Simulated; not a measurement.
# Ba2Cr2As2F2, revPBE with spin-orbit coupling: a self-consistent calculation at fixed positions

Program: an electronic-structure code (development build), plane waves with its own PAW datasets. The cell is a known structure type with other elements put in, at an estimated volume. It was generated, and needn't be a real material.

## Input

Lengths are in Å, energies in eV and positions fractional. Keys for the starting density, mixing and convergence are left out.

```yaml
crystal:
  lattice:
    - [4.160286, 0.0, 0.0]
    - [0.0, 4.160286, 0.0]
    - [0.0, 0.0, 9.460829]
  atoms:
    - { symbol: Ba, position: [0.25, 0.25, 0.33343] }
    - { symbol: Ba, position: [0.75, 0.75, 0.66657] }
    - { symbol: Cr, position: [0.25, 0.75, 0.0], spin: 3, spin_axis: [0.0, 0.0, 1.0] }
    - { symbol: Cr, position: [0.75, 0.25, 0.0], spin: -3, spin_axis: [0.0, 0.0, 1.0] }
    - { symbol: As, position: [0.75, 0.75, 0.1444] }
    - { symbol: As, position: [0.25, 0.25, 0.8556] }
    - { symbol: F, position: [0.25, 0.75, 0.5] }
    - { symbol: F, position: [0.75, 0.25, 0.5] }
kpoints:
  mp_grid: { grid: [4, 4, 2], shift: [0.5, 0.5, 0.5] }
magnetization:
  noncollinear: true
  spin_orbit: true
scf:
  occupations: { method: gaussian, width: 0.0587 }
hamiltonian:
  pseudopotentials: { kind: paw_fr }
  xc: revpbe
basis:
  ecutwfc: 420
```

## Result

- Free energy: -30033.5308 eV per cell, -3754.1913 eV per atom (its zero depends on the PAW datasets)
- Energy extrapolated to zero smearing: -30033.5281 eV per cell
- Valence electrons: 92
- k-points at the start of the run: 6
- Spin: spinor wavefunctions
- Total spin moment of the cell: about (0.0, 0.0, 0.0) μB

Electrons near each atom are the smooth valence density's integral over a sphere (radii in Å: Ba 1.40, Cr 1.40, As 1.40, F 0.96). The spheres may overlap, only waves up to 11 Å⁻¹ are summed, and the values aren't ionic charges. The spin moments are the program's own, under a smooth weight round each atom that overlaps its neighbours', so an atom can show some of a neighbour's spin and they needn't add up to the total.

| Atom | Electrons | Spin moment (x, y, z), μB |
|---|---|---|
| Ba 1 | 7.40 | 0.00, 0.00, 0.00 |
| Ba 2 | 7.40 | 0.00, 0.00, 0.00 |
| Cr 3 | 13.35 | 0.00, 0.00, 2.54 |
| Cr 4 | 13.35 | 0.00, 0.00, -2.54 |
| As 5 | 14.34 | 0.00, 0.00, 0.00 |
| As 6 | 14.34 | 0.00, 0.00, 0.00 |
| F 7 | 6.72 | 0.00, 0.00, 0.00 |
| F 8 | 6.72 | 0.00, 0.00, 0.00 |

Long-wave Fourier components of the smooth valence density, as its integral over the cell times exp(-iG·r), in electrons:

| h k l | d, Å | Re | Im |
|---|---|---|---|
| 0 0 1 | 9.461 | 21.9 | 0.00 |
| 0 0 2 | 4.730 | 23.9 | 0.00 |
| 0 1 1 | 3.808 | 9.66 | 0.00 |
| 0 1 -1 | 3.808 | -9.66 | 0.00 |
| 1 0 1 | 3.808 | 9.66 | 0.00 |
| 1 0 -1 | 3.808 | -9.66 | 0.00 |
| 0 0 3 | 3.154 | -3.68 | 0.00 |
| 0 1 2 | 3.124 | 26.5 | 0.00 |
| 0 1 -2 | 3.124 | -26.5 | 0.00 |
| 1 0 2 | 3.124 | 26.5 | 0.00 |
| 1 0 -2 | 3.124 | -26.5 | 0.00 |
| 1 1 0 | 2.942 | 2.84 | 0.00 |
| 1 -1 0 | 2.942 | -2.84 | 0.00 |
| 1 1 1 | 2.809 | -1.59 | 0.00 |

A later search on this cell and these settings reached a state 6.8 meV per atom lower, so the state above isn't the ground state.
